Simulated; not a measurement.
# InF6, a composed functional: a self-consistent calculation at fixed positions

Program: an electronic-structure code (development build), plane waves with its own PAW datasets. The cell is a crystal's, with a point defect. It was generated, and needn't be a real material.

## Input

Lengths are in Å, energies in eV and positions fractional. Keys for the starting density, mixing and convergence are left out.

```yaml
crystal:
  lattice:
    - [5.390424, -0.007208, -0.030992]
    - [-2.701455, 4.731675, -0.064166]
    - [-2.724746, 1.498145, 4.776483]
  atoms:
    - { symbol: In, position: [0.007501, 0.04384, 0.988382] }
    - { symbol: F, position: [0.838412, 0.732276, 0.738593] }
    - { symbol: F, position: [0.239154, 0.36718, 0.760697] }
    - { symbol: F, position: [0.552013, 0.073778, 0.736212] }
    - { symbol: F, position: [0.154269, 0.254859, 0.246792] }
    - { symbol: F, position: [0.751195, 0.635042, 0.242855] }
    - { symbol: F, position: [0.358821, 0.859907, 0.267515] }
kpoints:
  mp_grid: { grid: [4, 4, 4], shift: [0.5, 0.5, 0.5] }
magnetization:
  spin_polarized: false
scf:
  occupations: { method: fermi_dirac }
  lower_state_search: "off"
hamiltonian:
  pseudopotentials: { kind: paw }
  xc: { exchange: { b88: 0.68, pbe: 0.32 }, correlation: lda }
basis:
  ecutwfc: 420
```

## Result

- Free energy: -10568.4973 eV per cell, -1509.7853 eV per atom (its zero depends on the PAW datasets)
- Energy extrapolated to zero smearing: -10568.1656 eV per cell
- Valence electrons: 55
- k-points at the start of the run: 32
- Spin: not polarised

Electrons near each atom are the smooth valence density's integral over a sphere (radii in Å: In 1.40, F 0.96). The spheres may overlap, only waves up to 11 Å⁻¹ are summed, and the values aren't ionic charges.

| Atom | Electrons |
|---|---|
| In 1 | 11.72 |
| F 2 | 6.43 |
| F 3 | 6.60 |
| F 4 | 6.46 |
| F 5 | 6.59 |
| F 6 | 6.44 |
| F 7 | 6.47 |

Long-wave Fourier components of the smooth valence density, as its integral over the cell times exp(-iG·r), in electrons:

| h k l | d, Å | Re | Im |
|---|---|---|---|
| 0 0 1 | 4.785 | 8.88 | 0.70 |
| 0 1 0 | 4.535 | 9.51 | -0.60 |
| 1 -1 -1 | 4.448 | 11.1 | 2.44 |
| 1 0 0 | 4.412 | 6.87 | -3.20 |
| 1 0 -1 | 3.967 | 14.3 | 0.49 |
| 1 -1 0 | 3.937 | 15.0 | 1.37 |
| 0 1 1 | 3.887 | 11.6 | -1.72 |
| 0 1 -1 | 2.906 | 1.95 | -4.16 |
| 1 -1 -2 | 2.841 | 2.82 | 1.97 |
| 1 0 1 | 2.811 | 3.77 | -1.63 |
| 1 -2 -1 | 2.724 | -6.98 | 4.45 |
| 1 1 0 | 2.717 | -12.8 | -4.29 |
| 2 -1 -1 | 2.695 | -2.23 | -2.07 |
| 1 0 -2 | 2.477 | 5.46 | 1.19 |

This state isn't known to be the ground state.
